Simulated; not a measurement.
# Ta2O6Ag2, a composed functional: a self-consistent calculation at fixed positions

Program: an electronic-structure code (development build), plane waves with its own PAW datasets. The cell matches entry 8103400 of the Crystallography Open Database, at 0.979 times its volume per atom.

## Input

Lengths are in Å, energies in eV and positions fractional. Keys for the starting density, mixing and convergence are left out.

```yaml
crystal:
  lattice:
    - [2.74467441, 1.58464346, 4.53992115]
    - [-2.74467441, 1.58464346, 4.53992115]
    - [0.0, -3.16927699, 4.53992115]
  atoms:
    - { symbol: Ta, position: [0.0, 0.0, 0.0] }
    - { symbol: Ta, position: [0.5, 0.5, 0.5] }
    - { symbol: O, position: [0.8108, 0.7009, 0.2413] }
    - { symbol: O, position: [0.2413, 0.8108, 0.7009] }
    - { symbol: O, position: [0.7009, 0.2413, 0.8108] }
    - { symbol: O, position: [0.7413, 0.2009, 0.3108] }
    - { symbol: O, position: [0.2009, 0.3108, 0.7413] }
    - { symbol: O, position: [0.3108, 0.7413, 0.2009] }
    - { symbol: Ag, position: [0.2492, 0.2492, 0.2492] }
    - { symbol: Ag, position: [0.7492, 0.7492, 0.7492] }
kpoints:
  mp_grid: { grid: [4, 4, 4], shift: [0.5, 0.5, 0.5] }
magnetization:
  spin_polarized: false
scf:
  occupations: { method: fermi_dirac, width: 0.0599 }
  lower_state_search: "off"
hamiltonian:
  pseudopotentials: { kind: paw }
  xc: { exchange: r2scan, correlation: pbe }
basis:
  ecutwfc: 500
```

## Result

- Free energy: -38510.2804 eV per cell, -3851.0280 eV per atom (its zero depends on the PAW datasets)
- Energy extrapolated to zero smearing: -38510.2804 eV per cell
- Valence electrons: 100
- k-points at the start of the run: 10
- Spin: not polarised

Electrons near each atom are the smooth valence density's integral over a sphere (radii in Å: Ta 1.40, O 0.95, Ag 1.40). The spheres may overlap, only waves up to 11 Å⁻¹ are summed, and the values aren't ionic charges.

| Atom | Electrons |
|---|---|
| Ta 1 | 11.93 |
| Ta 2 | 11.93 |
| O 3 | 5.85 |
| O 4 | 5.85 |
| O 5 | 5.85 |
| O 6 | 5.85 |
| O 7 | 5.85 |
| O 8 | 5.85 |
| Ag 9 | 17.89 |
| Ag 10 | 17.89 |

Long-wave Fourier components of the smooth valence density, as its integral over the cell times exp(-iG·r), in electrons:

| h k l | d, Å | Re | Im |
|---|---|---|---|
| 1 1 0 | 3.898 | -4.16 | 0.83 |
| 0 1 1 | 3.898 | -4.16 | 0.83 |
| 1 0 1 | 3.898 | -4.16 | 0.83 |
| 1 2 1 | 2.768 | 28.0 | 1.74 |
| 2 1 1 | 2.768 | 28.0 | 1.74 |
| 1 1 2 | 2.768 | 28.0 | 1.74 |
| 0 1 -1 | 2.745 | 25.9 | 0.00 |
| 1 0 -1 | 2.745 | 25.9 | 0.00 |
| 1 -1 0 | 2.745 | 25.9 | 0.00 |
| 1 2 0 | 2.349 | 9.71 | -0.20 |
| 2 1 0 | 2.349 | -9.71 | 0.20 |
| 0 1 2 | 2.349 | 9.71 | -0.20 |
| 0 2 1 | 2.349 | -9.71 | 0.20 |
| 1 0 2 | 2.349 | -9.71 | 0.20 |

This state isn't known to be the ground state.
